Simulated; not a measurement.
# CrAl7P8, r2SCAN: a self-consistent calculation at fixed positions

Program: an electronic-structure code (development build), plane waves with its own PAW datasets. The cell is a crystal's, with a point defect. It was generated, and needn't be a real material.

## Input

Lengths are in Å, energies in eV and positions fractional. Keys for the starting density, mixing and convergence are left out.

```yaml
crystal:
  lattice:
    - [0.0, 5.53577923, 5.53577923]
    - [5.53577923, 0.0, 5.53577923]
    - [5.53577923, 5.53577923, 0.0]
  atoms:
    - { symbol: Cr, position: [0.0, 0.0, 0.0], spin: 2.0 }
    - { symbol: Al, position: [0.0, 0.0, 0.5] }
    - { symbol: Al, position: [0.0, 0.5, 0.0] }
    - { symbol: Al, position: [0.0, 0.5, 0.5] }
    - { symbol: Al, position: [0.5, 0.0, 0.0] }
    - { symbol: Al, position: [0.5, 0.0, 0.5] }
    - { symbol: Al, position: [0.5, 0.5, 0.0] }
    - { symbol: Al, position: [0.5, 0.5, 0.5] }
    - { symbol: P, position: [0.130795685, 0.130795685, 0.130795685] }
    - { symbol: P, position: [0.130795685, 0.130795685, 0.607612944] }
    - { symbol: P, position: [0.130795685, 0.607612944, 0.130795685] }
    - { symbol: P, position: [0.125, 0.625, 0.625] }
    - { symbol: P, position: [0.607612944, 0.130795685, 0.130795685] }
    - { symbol: P, position: [0.625, 0.125, 0.625] }
    - { symbol: P, position: [0.625, 0.625, 0.125] }
    - { symbol: P, position: [0.625, 0.625, 0.625] }
kpoints:
  mp_grid: { grid: [3, 3, 3], shift: [0.0, 0.0, 0.0] }
magnetization:
  spin_polarized: true
scf:
  occupations: { method: fermi_dirac }
hamiltonian:
  pseudopotentials: { kind: paw }
  xc: r2scan
basis:
  ecutwfc: 500
total_charge: 1
```

## Result

- Free energy: -13253.6280 eV per cell, -828.3517 eV per atom (its zero depends on the PAW datasets)
- Energy extrapolated to zero smearing: -13253.5758 eV per cell
- Valence electrons: 74
- k-points at the start of the run: 4
- Spin: collinear
- Total spin moment of the cell: about 2.2 μB

Electrons near each atom are the smooth valence density's integral over a sphere (radii in Å: Cr 1.40, Al 1.40, P 1.39). The spheres may overlap, only waves up to 11 Å⁻¹ are summed, and the values aren't ionic charges. The spin moments are the program's own, from other spheres that don't overlap.

| Atom | Electrons | Spin moment, μB |
|---|---|---|
| Cr 1 | 12.93 | 2.88 |
| Al 2 | 2.23 | 0.00 |
| Al 3 | 2.23 | 0.00 |
| Al 4 | 2.23 | 0.00 |
| Al 5 | 2.23 | 0.00 |
| Al 6 | 2.23 | 0.00 |
| Al 7 | 2.23 | 0.00 |
| Al 8 | 2.18 | 0.00 |
| P 9 | 4.67 | -0.15 |
| P 10 | 4.67 | -0.15 |
| P 11 | 4.67 | -0.15 |
| P 12 | 4.69 | 0.00 |
| P 13 | 4.67 | -0.15 |
| P 14 | 4.69 | 0.00 |
| P 15 | 4.69 | 0.00 |
| P 16 | 4.69 | 0.00 |

Long-wave Fourier components of the smooth valence density, as its integral over the cell times exp(-iG·r), in electrons:

| h k l | d, Å | Re | Im |
|---|---|---|---|
| 0 0 1 | 6.392 | 9.79 | -0.58 |
| 0 1 0 | 6.392 | 9.79 | -0.58 |
| 1 0 0 | 6.392 | 9.79 | -0.58 |
| 1 1 1 | 6.392 | 9.79 | 0.58 |
| 0 1 1 | 5.536 | 9.21 | 0.00 |
| 1 0 1 | 5.536 | 9.21 | 0.00 |
| 1 1 0 | 5.536 | 9.21 | 0.00 |
| 0 1 -1 | 3.914 | 9.71 | 0.00 |
| 1 0 -1 | 3.914 | 9.71 | 0.00 |
| 1 1 2 | 3.914 | 9.71 | 0.00 |
| 1 2 1 | 3.914 | 9.71 | 0.00 |
| 1 -1 0 | 3.914 | 9.71 | 0.00 |
| 2 1 1 | 3.914 | 9.71 | 0.00 |
| 0 1 2 | 3.338 | 9.17 | 0.16 |

This state isn't known to be the ground state.
